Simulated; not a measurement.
# Mn2Au2Sb2, PBE: a self-consistent calculation at fixed positions

Program: an electronic-structure code (development build), plane waves with its own PAW datasets. The cell matches entry 1510238 of the Crystallography Open Database, at 1.002 times its volume per atom.

## Input

Lengths are in Å, energies in eV and positions fractional. Keys for the starting density, mixing and convergence are left out.

```yaml
crystal:
  lattice:
    - [3.18902474, 6.37804947, 3.18902474]
    - [3.18902474, 0.0, 3.18902474]
    - [-3.18902474, 0.0, 3.18902474]
  atoms:
    - { symbol: Mn, position: [0.0, 0.5, 0.5], spin: -1.74 }
    - { symbol: Mn, position: [0.5, 0.5, 0.0], spin: 1.74 }
    - { symbol: Au, position: [0.25, 0.25, 0.0], spin: 0.6 }
    - { symbol: Au, position: [0.75, 0.25, 0.5], spin: 0.6 }
    - { symbol: Sb, position: [0.0, 0.0, 0.0], spin: 0.6 }
    - { symbol: Sb, position: [0.5, 0.0, 0.5], spin: 0.6 }
kpoints:
  mp_grid: { grid: [3, 5, 4], shift: [0.5, 0.0, 0.5] }
magnetization:
  spin_polarized: true
scf:
  occupations: { method: fermi_dirac }
  lower_state_search: "off"
hamiltonian:
  pseudopotentials: { kind: paw }
  xc: pbe
basis:
  ecutwfc: 420
```

## Result

- Free energy: -47065.0222 eV per cell, -7844.1704 eV per atom (its zero depends on the PAW datasets)
- Valence electrons: 98
- Spin: collinear
- Total spin moment of the cell: about 0.0 μB

Electrons near each atom are the smooth valence density's integral over a sphere (radii in Å: Mn 1.40, Au 1.40, Sb 1.40). The spheres may overlap, only waves up to 11 Å⁻¹ are summed, and the values aren't ionic charges. The spin moments are the program's own, from other spheres that don't overlap.

| Atom | Electrons | Spin moment, μB |
|---|---|---|
| Mn 1 | 13.99 | -4.10 |
| Mn 2 | 13.99 | 4.10 |
| Au 3 | 18.05 | 0.00 |
| Au 4 | 18.05 | 0.00 |
| Sb 5 | 13.16 | -0.02 |
| Sb 6 | 13.16 | 0.02 |

Long-wave Fourier components of the smooth valence density, as its integral over the cell times exp(-iG·r), in electrons:

| h k l | d, Å | Re | Im |
|---|---|---|---|
| 0 1 0 | 3.682 | -2.42 | -27.3 |
| 1 0 1 | 3.682 | -2.43 | -27.3 |
| 1 0 -1 | 3.682 | -2.43 | -27.3 |
| 2 1 0 | 3.682 | -2.42 | 27.3 |
| 1 1 1 | 3.189 | 15.4 | 0.00 |
| 1 1 -1 | 3.189 | 15.4 | 0.00 |
| 2 0 0 | 3.189 | 15.4 | 0.00 |
| 0 0 2 | 2.255 | 47.1 | 0.00 |
| 2 2 0 | 2.255 | 47.1 | 0.00 |
| 1 -1 1 | 2.255 | 47.1 | 0.00 |
| 1 -1 -1 | 2.255 | 47.1 | 0.00 |
| 3 1 1 | 2.255 | 47.1 | 0.00 |
| 3 1 -1 | 2.255 | 47.1 | 0.00 |
| 0 1 2 | 1.923 | -3.41 | -12.9 |

This state isn't known to be the ground state.
